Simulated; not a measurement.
# Sc6RhTe2, a composed functional: a self-consistent calculation at fixed positions

Program: an electronic-structure code (development build), plane waves with its own PAW datasets. The cell matches entry 4344167 of the Crystallography Open Database, at 1.029 times its volume per atom.

## Input

Lengths are in Å, energies in eV and positions fractional. Keys for the starting density, mixing and convergence are left out.

```yaml
crystal:
  lattice:
    - [3.895694, 6.747536, 0.0]
    - [-3.895694, 6.747536, 0.0]
    - [0.0, 0.0, 3.874393]
  atoms:
    - { symbol: Sc, position: [0.242, 0.758, 0.0] }
    - { symbol: Sc, position: [0.758, 0.0, 0.0] }
    - { symbol: Sc, position: [0.0, 0.242, 0.0] }
    - { symbol: Sc, position: [0.6068, 0.3932, 0.5] }
    - { symbol: Sc, position: [0.3932, 0.0, 0.5] }
    - { symbol: Sc, position: [0.0, 0.6068, 0.5] }
    - { symbol: Rh, position: [0.0, 0.0, 0.5] }
    - { symbol: Te, position: [0.3333, 0.3334, 0.0] }
    - { symbol: Te, position: [0.6667, 0.6666, 0.0] }
kpoints:
  mp_grid: { grid: [2, 2, 3], shift: [0, 0, 0] }
magnetization:
  spin_polarized: false
scf:
  occupations: { method: fermi_dirac }
hamiltonian:
  pseudopotentials: { kind: paw }
  xc:
    exchange: pbe
    correlation: pbe
    exx: { coeff: 0.17, omega: 0.258 }
basis:
  ecutwfc: 420
```

## Result

The hybrid ran on the mesh above. Its free energy and density were then corrected to a 3×3×5 mesh, by adding the change that a PBE run showed between the two meshes.

- Free energy: -33193.1255 eV per cell, -3688.1251 eV per atom (its zero depends on the PAW datasets)
- Valence electrons: 115
- k-points at the start of the run: 6
- Spin: not polarised

Electrons near each atom are the smooth valence density's integral over a sphere (radii in Å: Sc 1.40, Rh 1.40, Te 1.40). The spheres may overlap, only waves up to 11 Å⁻¹ are summed, and the values aren't ionic charges.

| Atom | Electrons |
|---|---|
| Sc 1 | 9.53 |
| Sc 2 | 9.53 |
| Sc 3 | 9.53 |
| Sc 4 | 9.41 |
| Sc 5 | 9.41 |
| Sc 6 | 9.41 |
| Rh 7 | 16.40 |
| Te 8 | 14.26 |
| Te 9 | 14.26 |

Long-wave Fourier components of the smooth valence density, as its integral over the cell times exp(-iG·r), in electrons:

| h k l | d, Å | Re | Im |
|---|---|---|---|
| 0 1 0 | 6.747 | 6.56 | 0.00 |
| 1 0 0 | 6.747 | 6.58 | 0.00 |
| 1 1 0 | 6.747 | 6.58 | 0.00 |
| 1 2 0 | 3.896 | 18.6 | -2.44 |
| 1 -1 0 | 3.896 | 18.6 | -2.44 |
| 2 1 0 | 3.896 | 18.6 | 2.44 |
| 0 0 1 | 3.874 | 9.72 | 0.00 |
| 0 2 0 | 3.374 | 4.49 | 0.00 |
| 2 0 0 | 3.374 | 4.46 | 0.00 |
| 2 2 0 | 3.374 | 4.46 | 0.00 |
| 0 1 1 | 3.360 | -10.6 | 0.00 |
| 0 1 -1 | 3.360 | -10.6 | 0.00 |
| 1 0 1 | 3.360 | -10.6 | 0.00 |
| 1 0 -1 | 3.360 | -10.6 | 0.00 |

This state isn't known to be the ground state.
